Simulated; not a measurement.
# Bi2MnGeS4, a composed functional: a self-consistent calculation at fixed positions

Program: an electronic-structure code (development build), plane waves with its own PAW datasets. The cell is a known structure type with other elements put in, at an estimated volume. It was generated, and needn't be a real material.

## Input

Lengths are in Å, energies in eV and positions fractional. Keys for the starting density, mixing and convergence are left out.

```yaml
crystal:
  lattice:
    - [-3.936057, 3.936057, 3.263099]
    - [3.936057, -3.936057, 3.263099]
    - [3.936057, 3.936057, -3.263099]
  atoms:
    - { symbol: Bi, position: [0.5, 0.0, 0.5] }
    - { symbol: Bi, position: [0.0, 0.5, 0.5] }
    - { symbol: Mn, position: [0.5, 0.5, 0.0] }
    - { symbol: Ge, position: [0.0, 0.0, 0.0] }
    - { symbol: S, position: [0.40448, 0.40448, 0.34576] }
    - { symbol: S, position: [0.59552, 0.94128, 0.0] }
    - { symbol: S, position: [0.05872, 0.05872, 0.65424] }
    - { symbol: S, position: [0.94128, 0.59552, 0.0] }
kpoints:
  mp_grid: { grid: [4, 4, 3], shift: [0.5, 0.5, 0.5] }
magnetization:
  spin_polarized: false
scf:
  occupations: { method: fermi_dirac }
  lower_state_search: "off"
hamiltonian:
  pseudopotentials: { kind: paw }
  xc: { exchange: { slater: 0.31, rpw86: 0.69 }, correlation: lyp }
basis:
  ecutwfc: 420
```

## Result

- Free energy: -36386.1506 eV per cell, -4548.2688 eV per atom (its zero depends on the PAW datasets)
- Energy extrapolated to zero smearing: -36385.9484 eV per cell
- Valence electrons: 83
- k-points at the start of the run: 16
- Spin: not polarised

Electrons near each atom are the smooth valence density's integral over a sphere (radii in Å: Bi 1.40, Mn 1.40, Ge 1.40, S 1.32). The spheres may overlap, only waves up to 11 Å⁻¹ are summed, and the values aren't ionic charges.

| Atom | Electrons |
|---|---|
| Bi 1 | 12.61 |
| Bi 2 | 12.61 |
| Mn 3 | 13.97 |
| Ge 4 | 12.82 |
| S 5 | 5.15 |
| S 6 | 5.15 |
| S 7 | 5.15 |
| S 8 | 5.15 |

Long-wave Fourier components of the smooth valence density, as its integral over the cell times exp(-iG·r), in electrons:

| h k l | d, Å | Re | Im |
|---|---|---|---|
| 0 0 1 | 5.566 | 5.49 | 0.00 |
| 1 -1 0 | 5.566 | 5.49 | 0.00 |
| 0 1 0 | 5.024 | -0.08 | 0.00 |
| 0 1 -1 | 5.024 | -0.08 | 0.00 |
| 1 0 0 | 5.024 | -0.08 | 0.00 |
| 1 0 -1 | 5.024 | -0.08 | 0.00 |
| 1 -1 1 | 3.936 | 34.2 | 0.00 |
| 1 -1 -1 | 3.936 | 34.2 | 0.00 |
| 1 1 -1 | 3.263 | 26.1 | 0.00 |
| 0 1 1 | 3.098 | -1.13 | 8.03 |
| 0 1 -2 | 3.098 | -1.13 | 8.03 |
| 1 0 1 | 3.098 | -1.13 | 8.03 |
| 1 0 -2 | 3.098 | -1.13 | 8.03 |
| 1 -2 0 | 3.098 | -1.13 | 8.03 |

This state isn't known to be the ground state.
